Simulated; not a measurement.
# Cu2Si2La, r2SCANh: a self-consistent calculation at fixed positions

Program: an electronic-structure code (development build), plane waves with its own PAW datasets. The cell is a known structure type with other elements put in, at an estimated volume. It was generated, and needn't be a real material.

## Input

Lengths are in Å, energies in eV and positions fractional. Keys for the starting density, mixing and convergence are left out.

```yaml
crystal:
  lattice:
    - [0.0, 4.04942589, 0.0]
    - [4.04942589, 0.0, 0.0]
    - [2.02471344, 2.02471344, -5.26632379]
  atoms:
    - { symbol: Cu, position: [0.75, 0.25, 0.5], spin: 1.0 }
    - { symbol: Cu, position: [0.25, 0.75, 0.5], spin: 1.0 }
    - { symbol: Si, position: [0.381, 0.381, 0.238] }
    - { symbol: Si, position: [0.619, 0.619, 0.762] }
    - { symbol: La, position: [0.0, 0.0, 0.0] }
kpoints:
  mp_grid: { grid: [3, 3, 2], shift: [0, 0, 0] }
magnetization:
  spin_polarized: true
scf:
  occupations: { method: fermi_dirac }
hamiltonian:
  pseudopotentials: { kind: paw }
  xc: r2scanh
basis:
  ecutwfc: 500
```

## Result

The hybrid ran on the mesh above. Its free energy and density were then corrected to a 5×5×4 mesh, by adding the change that an r2SCAN run showed between the two meshes.

- Free energy: -20806.2479 eV per cell, -4161.2496 eV per atom (its zero depends on the PAW datasets)
- Valence electrons: 57
- k-points at the start of the run: 8
- Spin: collinear, with every site's spin moment under 0.01 μB

Electrons near each atom are the smooth valence density's integral over a sphere (radii in Å: Cu 1.40, Si 1.40, La 1.40). The spheres may overlap, only waves up to 11 Å⁻¹ are summed, and the values aren't ionic charges.

| Atom | Electrons |
|---|---|
| Cu 1 | 18.73 |
| Cu 2 | 18.73 |
| Si 3 | 3.51 |
| Si 4 | 3.51 |
| La 5 | 8.22 |

Long-wave Fourier components of the smooth valence density, as its integral over the cell times exp(-iG·r), in electrons:

| h k l | d, Å | Re | Im |
|---|---|---|---|
| 0 0 1 | 5.266 | -26.6 | 0.00 |
| 0 1 0 | 3.780 | 2.89 | 0.00 |
| 0 1 1 | 3.780 | 2.89 | 0.00 |
| 1 0 0 | 3.780 | 2.89 | 0.00 |
| 1 0 1 | 3.780 | 2.89 | 0.00 |
| 1 1 1 | 2.863 | -23.2 | 0.00 |
| 1 -1 0 | 2.863 | -23.2 | 0.00 |
| 0 1 -1 | 2.653 | 3.99 | 0.00 |
| 1 0 -1 | 2.653 | 3.99 | 0.00 |
| 0 1 2 | 2.653 | 3.99 | 0.00 |
| 1 0 2 | 2.653 | 3.99 | 0.00 |
| 0 0 2 | 2.633 | 29.0 | 0.00 |
| 1 -1 1 | 2.516 | 29.5 | 0.00 |
| 1 -1 -1 | 2.516 | 29.5 | 0.00 |

This state isn't known to be the ground state.
